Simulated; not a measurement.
# Ag2Si2Na, a composed functional: a self-consistent calculation at fixed positions

Program: an electronic-structure code (development build), plane waves with its own PAW datasets. The cell is a known structure type with other elements put in, at an estimated volume. It was generated, and needn't be a real material.

## Input

Lengths are in Å, energies in eV and positions fractional. Keys for the starting density, mixing and convergence are left out.

```yaml
crystal:
  lattice:
    - [0.0, 4.12258, 0.0]
    - [4.12258, 0.0, 0.0]
    - [2.06129, 2.06129, -5.018086]
  atoms:
    - { symbol: Ag, position: [0.75, 0.25, 0.5] }
    - { symbol: Ag, position: [0.25, 0.75, 0.5] }
    - { symbol: Si, position: [0.378, 0.378, 0.244] }
    - { symbol: Si, position: [0.622, 0.622, 0.756] }
    - { symbol: Na, position: [0.0, 0.0, 0.0] }
kpoints:
  mp_grid: { grid: [5, 5, 4], shift: [0.5, 0.5, 0.5] }
magnetization:
  spin_polarized: false
scf:
  occupations: { method: fermi_dirac }
  lower_state_search: "off"
hamiltonian:
  pseudopotentials: { kind: paw }
  xc: { exchange: r2scan, correlation: pbe }
basis:
  ecutwfc: 500
```

## Result

- Free energy: -17972.7951 eV per cell, -3594.5590 eV per atom (its zero depends on the PAW datasets)
- Energy extrapolated to zero smearing: -17972.7618 eV per cell
- Valence electrons: 55
- k-points at the start of the run: 30
- Spin: not polarised

Electrons near each atom are the smooth valence density's integral over a sphere (radii in Å: Ag 1.40, Si 1.40, Na 1.40). The spheres may overlap, only waves up to 11 Å⁻¹ are summed, and the values aren't ionic charges.

| Atom | Electrons |
|---|---|
| Ag 1 | 18.48 |
| Ag 2 | 18.48 |
| Si 3 | 3.63 |
| Si 4 | 3.63 |
| Na 5 | 8.32 |

Long-wave Fourier components of the smooth valence density, as its integral over the cell times exp(-iG·r), in electrons:

| h k l | d, Å | Re | Im |
|---|---|---|---|
| 0 0 1 | 5.018 | -24.3 | 0.00 |
| 0 1 0 | 3.813 | 4.63 | 0.00 |
| 0 1 1 | 3.813 | 4.62 | 0.00 |
| 1 0 0 | 3.813 | 4.63 | 0.00 |
| 1 0 1 | 3.813 | 4.62 | 0.00 |
| 1 1 1 | 2.915 | -16.2 | 0.00 |
| 1 -1 0 | 2.915 | -16.2 | 0.00 |
| 0 1 2 | 2.598 | 7.04 | 0.00 |
| 0 1 -1 | 2.598 | 7.05 | 0.00 |
| 1 0 2 | 2.598 | 7.04 | 0.00 |
| 1 0 -1 | 2.598 | 7.05 | 0.00 |
| 1 1 0 | 2.521 | 27.9 | 0.00 |
| 1 1 2 | 2.521 | 27.9 | 0.00 |
| 1 -1 1 | 2.521 | 27.9 | 0.00 |

This state isn't known to be the ground state.
